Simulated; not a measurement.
# Os8, a composed functional: a self-consistent calculation at fixed positions

Program: an electronic-structure code (development build), plane waves with its own PAW datasets. The cell is a slab in vacuum. It was generated, and needn't be a real material.

## Input

Lengths are in Å, energies in eV and positions fractional. Keys for the starting density, mixing and convergence are left out.

```yaml
crystal:
  lattice:
    - [4.254876, 0.0, 0.0]
    - [-0.017671, 4.747258, 0.0]
    - [0.0, 0.0, 16.166191]
  atoms:
    - { symbol: Os, position: [0.255348, 0.611165, 0.039659] }
    - { symbol: Os, position: [0.253858, 0.15449, 0.133165] }
    - { symbol: Os, position: [0.255535, 0.645137, 0.216924] }
    - { symbol: Os, position: [0.200745, 0.059066, 0.302124] }
    - { symbol: Os, position: [0.771323, 0.909803, 0.052016] }
    - { symbol: Os, position: [0.73782, 0.450283, 0.126764] }
    - { symbol: Os, position: [0.760832, 0.904844, 0.210681] }
    - { symbol: Os, position: [0.708052, 0.463306, 0.304713] }
kpoints:
  mp_grid: { grid: [4, 4, 1], shift: [0.0, 0.5, 0.0] }
magnetization:
  spin_polarized: false
scf:
  occupations: { method: fermi_dirac }
  lower_state_search: "off"
hamiltonian:
  pseudopotentials: { kind: paw }
  xc: { exchange: r2scan, correlation: pbesol }
basis:
  ecutwfc: 500
```

## Result

- Free energy: -91270.8141 eV per cell, -11408.8518 eV per atom (its zero depends on the PAW datasets)
- Energy extrapolated to zero smearing: -91270.6849 eV per cell
- Valence electrons: 128
- k-points at the start of the run: 8
- Spin: not polarised

Electrons near each atom are the smooth valence density's integral over a sphere (radii in Å: Os 1.40). The spheres may overlap, only waves up to 11 Å⁻¹ are summed, and the values aren't ionic charges.

| Atom | Electrons |
|---|---|
| Os 1 | 14.83 |
| Os 2 | 15.14 |
| Os 3 | 15.37 |
| Os 4 | 14.80 |
| Os 5 | 14.97 |
| Os 6 | 15.27 |
| Os 7 | 15.41 |
| Os 8 | 14.66 |

Long-wave Fourier components of the smooth valence density, as its integral over the cell times exp(-iG·r), in electrons:

| h k l | d, Å | Re | Im |
|---|---|---|---|
| 0 0 1 | 16.166 | 48.2 | -91.7 |
| 0 0 2 | 8.083 | -26.6 | -39.8 |
| 0 0 3 | 5.389 | 2.35 | -2.15 |
| 0 1 0 | 4.747 | -1.72 | 10.2 |
| 0 1 1 | 4.555 | 1.68 | 10.7 |
| 0 1 -1 | 4.555 | -4.77 | 10.4 |
| 1 0 0 | 4.255 | 0.89 | -0.03 |
| 1 0 1 | 4.115 | 0.70 | -0.28 |
| 1 0 -1 | 4.115 | -0.18 | 0.58 |
| 0 1 2 | 4.093 | 3.07 | 4.38 |
| 0 1 -2 | 4.093 | -7.54 | 3.26 |
| 0 0 4 | 4.042 | 5.86 | -22.4 |
| 1 0 2 | 3.765 | 1.90 | 0.75 |
| 1 0 -2 | 3.765 | -1.65 | -0.07 |

This state isn't known to be the ground state.
